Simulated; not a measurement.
# Sr, PBE: a self-consistent calculation at fixed positions

Program: an electronic-structure code (development build), plane waves with its own PAW datasets. The system is an isolated atom, molecule or cluster in a periodic box.

## Input

Lengths are in Å, energies in eV and positions fractional. Keys for the starting density, mixing and convergence are left out.

```yaml
crystal:
  lattice:
    - [9.256506, 0.0, 0.0]
    - [0.0, 6.00722, 0.0]
    - [0.0, 0.0, 8.865917]
  atoms:
    - { symbol: Sr, position: [0.898028, 0.237719, 0.408258] }
kpoints:
  mp_grid: { grid: [1, 1, 1], shift: [0.0, 0.0, 0.0] }
magnetization:
  spin_polarized: false
scf:
  occupations: { method: fermi_dirac }
  lower_state_search: "off"
hamiltonian:
  pseudopotentials: { kind: paw }
  xc: pbe
basis:
  ecutwfc: 420
```

## Result

- Free energy: -3543.3687 eV per cell, -3543.3687 eV per atom (its zero depends on the PAW datasets)
- Energy extrapolated to zero smearing: -3543.3687 eV per cell
- Valence electrons: 10
- k-points at the start of the run: 1
- Spin: not polarised

Electrons near each atom are the smooth valence density's integral over a sphere (radii in Å: Sr 1.40). The spheres may overlap, only waves up to 11 Å⁻¹ are summed, and the values aren't ionic charges.

| Atom | Electrons |
|---|---|
| Sr 1 | 7.85 |

Long-wave Fourier components of the smooth valence density, as its integral over the cell times exp(-iG·r), in electrons:

| h k l | d, Å | Re | Im |
|---|---|---|---|
| 1 0 0 | 9.257 | 7.07 | 5.27 |
| 0 0 1 | 8.866 | -7.31 | -4.75 |
| 1 0 1 | 6.403 | -2.72 | -7.38 |
| 1 0 -1 | 6.403 | -7.85 | -0.51 |
| 0 1 0 | 6.007 | 0.56 | -7.30 |
| 1 1 0 | 5.039 | 4.46 | -5.11 |
| 1 -1 0 | 5.039 | -3.62 | 5.73 |
| 0 1 1 | 4.973 | -4.10 | 5.35 |
| 0 1 -1 | 4.973 | 3.23 | 5.91 |
| 2 0 0 | 4.628 | 1.91 | 6.42 |
| 0 0 2 | 4.433 | 2.64 | 5.95 |
| 1 1 1 | 4.381 | -6.04 | 1.72 |
| 1 1 -1 | 4.381 | -0.89 | 6.22 |
| 1 -1 1 | 4.381 | 5.71 | -2.62 |

This state isn't known to be the ground state.
